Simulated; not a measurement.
# KScS2, a composed functional: a self-consistent calculation at fixed positions

Program: an electronic-structure code (development build), plane waves with its own PAW datasets. The cell is a known structure type with other elements put in, at an estimated volume. It was generated, and needn't be a real material.

## Input

Lengths are in Å, energies in eV and positions fractional. Keys for the starting density, mixing and convergence are left out.

```yaml
crystal:
  lattice:
    - [1.896605, 3.285015, 0.0]
    - [-1.896605, 3.285015, 0.0]
    - [0.0, -2.190007, 7.479651]
  atoms:
    - { symbol: K, position: [0.0, 0.0, 0.0] }
    - { symbol: Sc, position: [0.5, 0.5, 0.5] }
    - { symbol: S, position: [0.22811, 0.22811, 0.68433] }
    - { symbol: S, position: [0.77189, 0.77189, 0.31567] }
kpoints:
  mp_grid: { grid: [6, 6, 3], shift: [0.5, 0.5, 0.5] }
magnetization:
  spin_polarized: false
scf:
  occupations: { method: fermi_dirac }
  lower_state_search: "off"
hamiltonian:
  pseudopotentials: { kind: paw }
  xc: { exchange: rpbe, correlation: pbe }
basis:
  ecutwfc: 420
```

## Result

- Free energy: -5500.1789 eV per cell, -1375.0447 eV per atom (its zero depends on the PAW datasets)
- Energy extrapolated to zero smearing: -5500.1789 eV per cell
- Valence electrons: 32
- k-points at the start of the run: 33
- Spin: not polarised

Electrons near each atom are the smooth valence density's integral over a sphere (radii in Å: K 1.40, Sc 1.40, S 1.32). The spheres may overlap, only waves up to 11 Å⁻¹ are summed, and the values aren't ionic charges.

| Atom | Electrons |
|---|---|
| K 1 | 7.86 |
| Sc 2 | 9.55 |
| S 3 | 5.43 |
| S 4 | 5.43 |

Long-wave Fourier components of the smooth valence density, as its integral over the cell times exp(-iG·r), in electrons:

| h k l | d, Å | Re | Im |
|---|---|---|---|
| 0 0 1 | 7.480 | -6.19 | 0.00 |
| 0 0 2 | 3.740 | 8.24 | 0.00 |
| 1 0 0 | 3.250 | -0.38 | 0.00 |
| 0 1 0 | 3.250 | -0.38 | 0.00 |
| 1 1 -1 | 3.250 | -0.38 | 0.00 |
| 1 0 -1 | 3.153 | 6.16 | 0.00 |
| 0 1 -1 | 3.153 | 6.16 | 0.00 |
| 1 1 0 | 3.153 | 6.16 | 0.00 |
| 1 0 1 | 2.835 | 14.9 | 0.00 |
| 1 1 -2 | 2.835 | 14.9 | 0.00 |
| 0 1 1 | 2.835 | 14.9 | 0.00 |
| 1 0 -2 | 2.651 | 1.50 | 0.00 |
| 1 1 1 | 2.651 | 1.50 | 0.00 |
| 0 1 -2 | 2.651 | 1.50 | 0.00 |

This state isn't known to be the ground state.
